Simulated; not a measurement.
# Rb2Li2Cr2O8, PBEsol +U: a self-consistent calculation at fixed positions

Program: an electronic-structure code (development build), plane waves with its own PAW datasets. The cell is strained, with displaced atoms. It was generated, and needn't be a real material.

## Input

Lengths are in Å, energies in eV and positions fractional. Keys for the starting density, mixing and convergence are left out.

```yaml
crystal:
  lattice:
    - [2.745405, 4.758667, 0.025751]
    - [-2.768612, 4.772066, 0.001349]
    - [0.040768, 0.026139, 9.265561]
  atoms:
    - { symbol: Rb, position: [0.999174, 0.003957, 0.996831] }
    - { symbol: Rb, position: [0.990307, 0.00758, 0.498744] }
    - { symbol: Li, position: [0.329446, 0.329713, 0.188352] }
    - { symbol: Li, position: [0.655088, 0.665438, 0.683575] }
    - { symbol: Cr, position: [0.330391, 0.331179, 0.78502], spin: 3.0 }
    - { symbol: Cr, position: [0.680082, 0.661515, 0.28927], spin: 3.0 }
    - { symbol: O, position: [0.322002, 0.339734, 0.966538] }
    - { symbol: O, position: [0.674195, 0.665342, 0.470107] }
    - { symbol: O, position: [0.399834, 0.966914, 0.233265] }
    - { symbol: O, position: [0.030181, 0.371828, 0.729736] }
    - { symbol: O, position: [0.631006, 0.405498, 0.236154] }
    - { symbol: O, position: [0.588829, 0.024104, 0.727306] }
    - { symbol: O, position: [0.958481, 0.636216, 0.233774] }
    - { symbol: O, position: [0.369186, 0.592066, 0.740941] }
kpoints:
  mp_grid: { grid: [4, 4, 2], shift: [0.0, 0.5, 0.0] }
magnetization:
  spin_polarized: true
scf:
  occupations: { method: fermi_dirac }
  lower_state_search: "off"
hamiltonian:
  pseudopotentials: { kind: paw }
  xc: pbesol
  hubbard:
    projectors: all-electron-ortho-atomic
    sites: [{ species: Cr, l: d, u_eff: 6.78 }]
basis:
  ecutwfc: 420
```

## Result

- Free energy: -18016.4187 eV per cell, -1286.8871 eV per atom (its zero depends on the PAW datasets)
- Energy extrapolated to zero smearing: -18016.4187 eV per cell
- Valence electrons: 100
- k-points at the start of the run: 16
- Spin: collinear, with every site's spin moment under 0.01 μB

Electrons near each atom are the smooth valence density's integral over a sphere (radii in Å: Rb 1.40, Li 1.40, Cr 1.40, O 0.95). The spheres may overlap, only waves up to 11 Å⁻¹ are summed, and the values aren't ionic charges.

| Atom | Electrons |
|---|---|
| Rb 1 | 7.44 |
| Rb 2 | 7.44 |
| Li 3 | 3.58 |
| Li 4 | 3.83 |
| Cr 5 | 16.87 |
| Cr 6 | 17.01 |
| O 7 | 5.64 |
| O 8 | 5.66 |
| O 9 | 5.65 |
| O 10 | 5.70 |
| O 11 | 5.70 |
| O 12 | 5.68 |
| O 13 | 5.82 |
| O 14 | 5.74 |

Long-wave Fourier components of the smooth valence density, as the integral over the cell of the density times exp(-iG·r), in electrons:

| h k l | d, Å | Re | Im |
|---|---|---|---|
| 0 0 1 | 9.265 | -0.63 | 0.25 |
| 0 1 0 | 4.783 | -12.5 | -0.26 |
| 1 1 0 | 4.765 | -13.7 | -0.60 |
| 1 0 0 | 4.763 | -10.9 | 0.65 |
| 0 0 2 | 4.633 | -32.6 | 4.72 |
| 0 1 -1 | 4.258 | -20.4 | -14.0 |
| 1 0 1 | 4.254 | 21.7 | -16.4 |
| 1 1 1 | 4.247 | -19.4 | 14.0 |
| 0 1 1 | 4.242 | 20.3 | -13.8 |
| 1 1 -1 | 4.228 | 20.6 | 14.0 |
| 1 0 -1 | 4.218 | -21.3 | -14.6 |
| 1 0 2 | 3.338 | 19.9 | -2.67 |
| 0 1 -2 | 3.336 | 20.4 | 4.31 |
| 1 1 2 | 3.331 | 20.4 | -2.77 |

This state isn't known to be the ground state.
